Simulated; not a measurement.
# Cd4Hg4Na4, a composed functional: a self-consistent calculation at fixed positions

Program: an electronic-structure code (development build), plane waves with its own PAW datasets. The cell is a known structure type with other elements put in, then strained and with its atoms displaced. It was generated, and needn't be a real material.

## Input

Lengths are in Å, energies in eV and positions fractional. Keys for the starting density, mixing and convergence are left out.

```yaml
crystal:
  lattice:
    - [7.522804, 0.282444, -0.021889]
    - [0.166685, 4.490218, 0.060137]
    - [-0.023242, 0.108196, 8.233316]
  atoms:
    - { symbol: Cd, position: [0.331535, 0.749166, 0.063198] }
    - { symbol: Cd, position: [0.126833, 0.286231, 0.608354] }
    - { symbol: Cd, position: [0.841218, 0.765082, 0.42762] }
    - { symbol: Cd, position: [0.648344, 0.226846, 0.942949] }
    - { symbol: Hg, position: [0.718311, 0.706142, 0.096107] }
    - { symbol: Hg, position: [0.775506, 0.334561, 0.590501] }
    - { symbol: Hg, position: [0.220546, 0.742879, 0.413843] }
    - { symbol: Hg, position: [0.266486, 0.259626, 0.877291] }
    - { symbol: Na, position: [0.454609, 0.767378, 0.669935] }
    - { symbol: Na, position: [0.03169, 0.250601, 0.166511] }
    - { symbol: Na, position: [0.974603, 0.754495, 0.837956] }
    - { symbol: Na, position: [0.504813, 0.277134, 0.324549] }
kpoints:
  mp_grid: { grid: [3, 4, 3], shift: [0.0, 0.0, 0.0] }
magnetization:
  spin_polarized: false
scf:
  occupations: { method: fermi_dirac }
  lower_state_search: "off"
hamiltonian:
  pseudopotentials: { kind: paw }
  xc: { exchange: r2scan, correlation: pbe }
basis:
  ecutwfc: 500
```

## Result

- Free energy: -94329.8370 eV per cell, -7860.8198 eV per atom (its zero depends on the PAW datasets)
- Energy extrapolated to zero smearing: -94329.7679 eV per cell
- Valence electrons: 196
- k-points at the start of the run: 19
- Spin: not polarised

Electrons near each atom are the smooth valence density's integral over a sphere (radii in Å: Cd 1.40, Hg 1.40, Na 1.40). The spheres may overlap, only waves up to 11 Å⁻¹ are summed, and the values aren't ionic charges.

| Atom | Electrons |
|---|---|
| Cd 1 | 18.79 |
| Cd 2 | 18.98 |
| Cd 3 | 18.91 |
| Cd 4 | 18.84 |
| Hg 5 | 18.73 |
| Hg 6 | 18.78 |
| Hg 7 | 18.67 |
| Hg 8 | 18.81 |
| Na 9 | 8.32 |
| Na 10 | 8.28 |
| Na 11 | 8.33 |
| Na 12 | 8.28 |

Long-wave Fourier components of the smooth valence density, as its integral over the cell times exp(-iG·r), in electrons:

| h k l | d, Å | Re | Im |
|---|---|---|---|
| 0 0 1 | 8.231 | 1.26 | 5.49 |
| 1 0 0 | 7.507 | 3.73 | -1.56 |
| 1 0 -1 | 5.567 | -36.5 | -5.84 |
| 1 0 1 | 5.527 | -22.6 | 2.32 |
| 0 1 0 | 4.480 | -14.3 | 2.22 |
| 0 0 2 | 4.115 | 40.4 | -3.38 |
| 0 1 1 | 3.980 | 42.9 | -5.25 |
| 1 1 0 | 3.980 | -2.54 | -5.57 |
| 0 1 -1 | 3.891 | -29.0 | -1.01 |
| 2 0 0 | 3.753 | -47.7 | -3.34 |
| 1 -1 0 | 3.726 | -2.88 | -3.41 |
| 1 0 -2 | 3.620 | -13.1 | 13.3 |
| 1 1 1 | 3.611 | 2.35 | -5.30 |
| 1 0 2 | 3.598 | 8.35 | 7.70 |

This state isn't known to be the ground state.
